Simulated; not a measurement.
# CdF2H, r2SCAN: a self-consistent calculation at fixed positions

Program: an electronic-structure code (development build), plane waves with its own PAW datasets. The cell is a known structure type with other elements put in, then strained and with its atoms displaced. It was generated, and needn't be a real material.

## Input

Lengths are in Å, energies in eV and positions fractional. Keys for the starting density, mixing and convergence are left out.

```yaml
crystal:
  lattice:
    - [-0.01844, -1.905017, 3.006272]
    - [1.244676, -1.476797, -3.021022]
    - [5.335316, 0.009185, -0.026271]
  atoms:
    - { symbol: Cd, position: [0.956683, 0.960677, 0.030823] }
    - { symbol: F, position: [0.638758, 0.173523, 0.263084] }
    - { symbol: F, position: [0.391376, 0.887133, 0.760972] }
    - { symbol: H, position: [0.511189, 0.033895, 0.458601] }
kpoints:
  mp_grid: { grid: [6, 6, 4], shift: [0.5, 0.0, 0.0] }
magnetization:
  spin_polarized: false
scf:
  occupations: { method: fermi_dirac }
  lower_state_search: "off"
hamiltonian:
  pseudopotentials: { kind: paw }
  xc: r2scan
basis:
  ecutwfc: 500
```

## Result

- Free energy: -9903.1771 eV per cell, -2475.7943 eV per atom (its zero depends on the PAW datasets)
- Energy extrapolated to zero smearing: -9903.1673 eV per cell
- Valence electrons: 35
- k-points at the start of the run: 72
- Spin: not polarised

Electrons near each atom are the smooth valence density's integral over a sphere (radii in Å: Cd 1.40, F 0.96, H 0.66). The spheres may overlap, only waves up to 11 Å⁻¹ are summed, and the values aren't ionic charges.

| Atom | Electrons |
|---|---|
| Cd 1 | 18.61 |
| F 2 | 6.87 |
| F 3 | 6.71 |
| H 4 | 0.99 |

Long-wave Fourier components of the smooth valence density, as its integral over the cell times exp(-iG·r), in electrons:

| h k l | d, Å | Re | Im |
|---|---|---|---|
| 0 0 1 | 4.896 | 15.8 | -3.31 |
| 0 1 1 | 3.056 | 4.77 | 3.02 |
| 1 0 0 | 3.034 | 4.78 | 4.35 |
| 1 -1 0 | 3.011 | 2.22 | -0.76 |
| 0 1 0 | 2.863 | 19.6 | 1.89 |
| 1 -1 -1 | 2.861 | 14.5 | 3.10 |
| 1 0 1 | 2.846 | 20.8 | -0.26 |
| 0 0 2 | 2.448 | 1.43 | -2.76 |
| 0 1 2 | 2.387 | 6.09 | 0.43 |
| 1 0 -1 | 2.376 | 3.83 | 5.04 |
| 1 -1 1 | 2.345 | 10.2 | -1.77 |
| 1 -1 -2 | 2.144 | 17.3 | 6.32 |
| 0 1 -1 | 2.130 | 15.4 | 3.74 |
| 1 0 2 | 2.124 | 15.5 | -2.77 |

This state isn't known to be the ground state.
